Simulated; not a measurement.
# Fe2C2O6, PBE +U: a self-consistent calculation at fixed positions

Program: an electronic-structure code (development build), plane waves with its own PAW datasets. The cell matches entry 9014944 of the Crystallography Open Database, at 0.962 times its volume per atom.

## Input

Lengths are in Å, energies in eV and positions fractional. Keys for the starting density, mixing and convergence are left out.

```yaml
crystal:
  lattice:
    - [2.22766553, 1.28614373, 4.38887615]
    - [-2.22766553, 1.28614373, 4.38887615]
    - [0.0, -2.57228746, 4.38887615]
  atoms:
    - { symbol: Fe, position: [0.0, 0.0, 0.0], spin: 4.0 }
    - { symbol: Fe, position: [0.5, 0.5, 0.5], spin: 4.0 }
    - { symbol: C, position: [0.25, 0.25, 0.25] }
    - { symbol: C, position: [0.75, 0.75, 0.75] }
    - { symbol: O, position: [0.528, 0.972, 0.25] }
    - { symbol: O, position: [0.25, 0.528, 0.972] }
    - { symbol: O, position: [0.972, 0.25, 0.528] }
    - { symbol: O, position: [0.472, 0.028, 0.75] }
    - { symbol: O, position: [0.75, 0.472, 0.028] }
    - { symbol: O, position: [0.028, 0.75, 0.472] }
kpoints:
  mp_grid: { grid: [5, 5, 5], shift: [0.5, 0.5, 0.5] }
magnetization:
  spin_polarized: true
scf:
  occupations: { method: cold, width: 0.2499 }
  lower_state_search: full
hamiltonian:
  pseudopotentials: { kind: paw }
  xc: pbe
  hubbard:
    projectors: all-electron-ortho-atomic
    sites: [{ species: Fe, l: d, u_eff: 6.13 }]
basis:
  ecutwfc: 420
```

## Result

- Free energy: -12858.3709 eV per cell, -1285.8371 eV per atom (its zero depends on the PAW datasets)
- Energy extrapolated to zero smearing: -12858.3709 eV per cell
- Valence electrons: 76
- k-points at the start of the run: 63 (the crystal's symmetry wasn't imposed)
- Spin: collinear
- Total spin moment of the cell: about 0.0 μB

Electrons near each atom are the smooth valence density's integral over a sphere (radii in Å: Fe 1.40, C 1.06, O 0.95). The spheres may overlap, only waves up to 11 Å⁻¹ are summed, and the values aren't ionic charges. The spin moments are the program's own, from other spheres that don't overlap.

| Atom | Electrons | Spin moment, μB |
|---|---|---|
| Fe 1 | 16.43 | -3.32 |
| Fe 2 | 16.43 | 3.32 |
| C 3 | 6.62 | 0.00 |
| C 4 | 6.62 | 0.00 |
| O 5 | 6.18 | 0.00 |
| O 6 | 6.18 | 0.00 |
| O 7 | 6.18 | 0.00 |
| O 8 | 6.18 | 0.00 |
| O 9 | 6.18 | 0.00 |
| O 10 | 6.18 | 0.00 |

Long-wave Fourier components of the smooth valence density, as its integral over the cell times exp(-iG·r), in electrons:

| h k l | d, Å | Re | Im |
|---|---|---|---|
| 0 0 1 | 3.703 | -0.03 | 0.00 |
| 0 1 0 | 3.703 | 0.03 | 0.00 |
| 1 1 0 | 3.329 | 13.3 | 0.00 |
| 0 1 1 | 3.329 | 13.2 | 0.00 |
| 1 0 1 | 3.329 | 13.3 | 0.00 |
| 1 1 2 | 2.504 | 28.7 | 0.00 |
| 1 2 1 | 2.504 | 28.7 | 0.00 |
| 2 1 1 | 2.504 | 28.8 | 0.00 |
| 0 1 -1 | 2.228 | 12.3 | 0.00 |
| 1 0 -1 | 2.228 | 12.2 | 0.00 |
| 1 -1 0 | 2.228 | 12.2 | 0.00 |
| 2 2 2 | 2.194 | -4.91 | 0.00 |
| 2 2 1 | 2.175 | 0.20 | 0.00 |
| 2 1 2 | 2.175 | -0.20 | 0.00 |

This state isn't known to be the ground state.
